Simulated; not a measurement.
# Sr3As3Na3, PBE0: a self-consistent calculation at fixed positions

Program: an electronic-structure code (development build), plane waves with its own PAW datasets. The cell is strained, with displaced atoms. It was generated, and needn't be a real material.

## Input

Lengths are in Å, energies in eV and positions fractional. Keys for the starting density, mixing and convergence are left out.

```yaml
crystal:
  lattice:
    - [3.827138, 6.715577, -0.019643]
    - [-3.800238, 6.700046, -0.03877]
    - [0.011201, -0.019751, 4.507601]
  atoms:
    - { symbol: Sr, position: [0.575795, 0.407645, 0.50243] }
    - { symbol: Sr, position: [0.422013, 0.986273, 0.418405] }
    - { symbol: Sr, position: [0.980998, 0.582877, 0.40625] }
    - { symbol: As, position: [0.020295, 0.991048, 0.554695] }
    - { symbol: As, position: [0.33315, 0.369733, 0.982045] }
    - { symbol: As, position: [0.712337, 0.647029, 0.947188] }
    - { symbol: Na, position: [0.274695, 0.728811, 0.022357] }
    - { symbol: Na, position: [0.76047, 0.007344, 0.057395] }
    - { symbol: Na, position: [0.01696, 0.239883, 0.018357] }
kpoints:
  mp_grid: { grid: [2, 2, 2], shift: [0, 0, 0] }
magnetization:
  spin_polarized: false
scf:
  occupations: { method: fermi_dirac }
hamiltonian:
  pseudopotentials: { kind: paw }
  xc: pbe0
basis:
  ecutwfc: 420
```

## Result

The hybrid ran on the mesh above. Its free energy and density were then corrected to a 3×3×4 mesh, by adding the change that a PBE run showed between the two meshes.

- Free energy: -29678.6821 eV per cell, -3297.6313 eV per atom (its zero depends on the PAW datasets)
- Valence electrons: 102
- k-points at the start of the run: 8
- Spin: not polarised

Electrons near each atom are the smooth valence density's integral over a sphere (radii in Å: Sr 1.40, As 1.40, Na 1.40). The spheres may overlap, only waves up to 11 Å⁻¹ are summed, and the values aren't ionic charges.

| Atom | Electrons |
|---|---|
| Sr 1 | 8.05 |
| Sr 2 | 8.01 |
| Sr 3 | 8.10 |
| As 4 | 14.05 |
| As 5 | 14.16 |
| As 6 | 14.17 |
| Na 7 | 8.47 |
| Na 8 | 8.37 |
| Na 9 | 8.41 |

Long-wave Fourier components of the smooth valence density, as the integral over the cell of the density times exp(-iG·r), in electrons:

| h k l | d, Å | Re | Im |
|---|---|---|---|
| 1 1 0 | 6.708 | 3.58 | 0.95 |
| 1 0 0 | 6.642 | 4.76 | -0.23 |
| 0 1 0 | 6.619 | -2.15 | 1.58 |
| 0 0 1 | 4.507 | 16.9 | -1.70 |
| 2 1 0 | 3.865 | 15.8 | -14.2 |
| 1 2 0 | 3.851 | 21.6 | -3.75 |
| 1 -1 0 | 3.814 | 21.0 | 1.35 |
| 1 1 -1 | 3.756 | -14.1 | -2.28 |
| 0 1 -1 | 3.741 | -14.8 | 1.50 |
| 1 0 1 | 3.730 | -9.49 | 0.87 |
| 1 0 -1 | 3.730 | -6.32 | -0.56 |
| 1 1 1 | 3.726 | -7.37 | 8.24 |
| 0 1 1 | 3.711 | -15.4 | -2.13 |
| 2 2 0 | 3.354 | 3.70 | 6.96 |

This state isn't known to be the ground state.
